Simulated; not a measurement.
# SiCs2Se6, a composed functional: a self-consistent calculation at fixed positions

Program: an electronic-structure code (development build), plane waves with its own PAW datasets. The cell is a known structure type with other elements put in, at an estimated volume. It was generated, and needn't be a real material.

## Input

Lengths are in Å, energies in eV and positions fractional. Keys for the starting density, mixing and convergence are left out.

```yaml
crystal:
  lattice:
    - [0.0, 5.18515, 5.18515]
    - [5.18515, 0.0, 5.18515]
    - [5.18515, 5.18515, 0.0]
  atoms:
    - { symbol: Si, position: [0.0, 0.0, 0.0] }
    - { symbol: Cs, position: [0.25, 0.25, 0.25] }
    - { symbol: Cs, position: [0.75, 0.75, 0.75] }
    - { symbol: Se, position: [0.79, 0.21, 0.21] }
    - { symbol: Se, position: [0.21, 0.79, 0.21] }
    - { symbol: Se, position: [0.21, 0.79, 0.79] }
    - { symbol: Se, position: [0.79, 0.21, 0.79] }
    - { symbol: Se, position: [0.21, 0.21, 0.79] }
    - { symbol: Se, position: [0.79, 0.79, 0.21] }
kpoints:
  mp_grid: { grid: [3, 3, 3], shift: [0.0, 0.0, 0.0] }
magnetization:
  spin_polarized: false
scf:
  occupations: { method: fermi_dirac }
  lower_state_search: "off"
hamiltonian:
  pseudopotentials: { kind: paw }
  xc: { exchange: r2scan, correlation: pbe }
basis:
  ecutwfc: 500
```

## Result

- Free energy: -44876.6963 eV per cell, -4986.2996 eV per atom (its zero depends on the PAW datasets)
- Energy extrapolated to zero smearing: -44876.6344 eV per cell
- Valence electrons: 118
- k-points at the start of the run: 4
- Spin: not polarised

Electrons near each atom are the smooth valence density's integral over a sphere (radii in Å: Si 1.40, Cs 1.40, Se 1.40). The spheres may overlap, only waves up to 11 Å⁻¹ are summed, and the values aren't ionic charges.

| Atom | Electrons |
|---|---|
| Si 1 | 5.09 |
| Cs 2 | 6.77 |
| Cs 3 | 6.77 |
| Se 4 | 15.04 |
| Se 5 | 15.04 |
| Se 6 | 15.04 |
| Se 7 | 15.04 |
| Se 8 | 15.04 |
| Se 9 | 15.04 |

Long-wave Fourier components of the smooth valence density, as its integral over the cell times exp(-iG·r), in electrons:

| h k l | d, Å | Re | Im |
|---|---|---|---|
| 0 0 1 | 5.987 | 24.2 | 0.00 |
| 0 1 0 | 5.987 | 24.2 | 0.00 |
| 1 0 0 | 5.987 | 24.2 | 0.00 |
| 1 1 1 | 5.987 | 24.2 | 0.00 |
| 0 1 1 | 5.185 | 21.8 | 0.00 |
| 1 0 1 | 5.185 | 21.8 | 0.00 |
| 1 1 0 | 5.185 | 21.8 | 0.00 |
| 1 2 1 | 3.667 | -8.26 | 0.00 |
| 2 1 1 | 3.667 | -8.26 | 0.00 |
| 0 1 -1 | 3.667 | -8.26 | 0.00 |
| 1 0 -1 | 3.667 | -8.26 | 0.00 |
| 1 1 2 | 3.667 | -8.26 | 0.00 |
| 1 -1 0 | 3.667 | -8.26 | 0.00 |
| 0 1 2 | 3.127 | -2.97 | 0.00 |

This state isn't known to be the ground state.
